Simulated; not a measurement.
# Nb4Se8Mn, PBE: a self-consistent calculation at fixed positions

Program: an electronic-structure code (development build), plane waves with its own PAW datasets. The cell is a known structure type with other elements put in, then strained and with its atoms displaced. It was generated, and needn't be a real material.

## Input

Lengths are in Å, energies in eV and positions fractional. Keys for the starting density, mixing and convergence are left out.

```yaml
crystal:
  lattice:
    - [-0.059934, 5.238907, 5.327489]
    - [4.855182, 0.083753, 5.183802]
    - [4.978797, 5.218835, -0.039862]
  atoms:
    - { symbol: Nb, position: [0.41843, 0.378417, 0.382221] }
    - { symbol: Nb, position: [0.812523, 0.375333, 0.430805] }
    - { symbol: Nb, position: [0.385337, 0.416483, 0.823631] }
    - { symbol: Nb, position: [0.409216, 0.791764, 0.403369] }
    - { symbol: Se, position: [0.636571, 0.657144, 0.617097] }
    - { symbol: Se, position: [0.108238, 0.6498, 0.629117] }
    - { symbol: Se, position: [0.629304, 0.626568, 0.108117] }
    - { symbol: Se, position: [0.645051, 0.108511, 0.63681] }
    - { symbol: Se, position: [0.12559, 0.155779, 0.137317] }
    - { symbol: Se, position: [0.593493, 0.127037, 0.126232] }
    - { symbol: Se, position: [0.126521, 0.135456, 0.60897] }
    - { symbol: Se, position: [0.122963, 0.598234, 0.14224] }
    - { symbol: Mn, position: [0.998936, 0.99041, 0.011988] }
kpoints:
  mp_grid: { grid: [3, 3, 3], shift: [0.5, 0.0, 0.5] }
magnetization:
  spin_polarized: false
scf:
  occupations: { method: fermi_dirac }
  lower_state_search: "off"
hamiltonian:
  pseudopotentials: { kind: paw }
  xc: pbe
basis:
  ecutwfc: 420
```

## Result

- Free energy: -65866.9606 eV per cell, -5066.6893 eV per atom (its zero depends on the PAW datasets)
- Energy extrapolated to zero smearing: -65866.7167 eV per cell
- Valence electrons: 195
- k-points at the start of the run: 14
- Spin: not polarised

Electrons near each atom are the smooth valence density's integral over a sphere (radii in Å: Nb 1.40, Se 1.40, Mn 1.40). The spheres may overlap, only waves up to 11 Å⁻¹ are summed, and the values aren't ionic charges.

| Atom | Electrons |
|---|---|
| Nb 1 | 11.46 |
| Nb 2 | 11.72 |
| Nb 3 | 11.55 |
| Nb 4 | 11.71 |
| Se 5 | 15.39 |
| Se 6 | 15.29 |
| Se 7 | 15.33 |
| Se 8 | 15.45 |
| Se 9 | 15.13 |
| Se 10 | 15.20 |
| Se 11 | 15.16 |
| Se 12 | 15.25 |
| Mn 13 | 14.51 |

Long-wave Fourier components of the smooth valence density, as its integral over the cell times exp(-iG·r), in electrons:

| h k l | d, Å | Re | Im |
|---|---|---|---|
| 1 0 0 | 6.007 | -7.45 | -7.04 |
| 0 0 1 | 5.983 | -9.86 | -10.6 |
| 1 1 1 | 5.915 | -10.3 | 15.9 |
| 0 1 0 | 5.790 | -7.91 | -8.96 |
| 1 1 0 | 5.272 | 14.3 | 1.43 |
| 1 0 1 | 5.186 | 11.6 | -1.84 |
| 0 1 1 | 4.944 | 9.59 | 0.49 |
| 2 1 1 | 3.735 | 15.4 | 1.17 |
| 1 0 -1 | 3.673 | 14.4 | -4.59 |
| 0 1 -1 | 3.660 | 14.6 | -4.36 |
| 1 1 2 | 3.602 | 12.8 | -2.38 |
| 1 -1 0 | 3.555 | 14.4 | 4.52 |
| 1 2 1 | 3.543 | 15.4 | 3.66 |
| 2 1 0 | 3.202 | 17.7 | -8.88 |

This state isn't known to be the ground state.
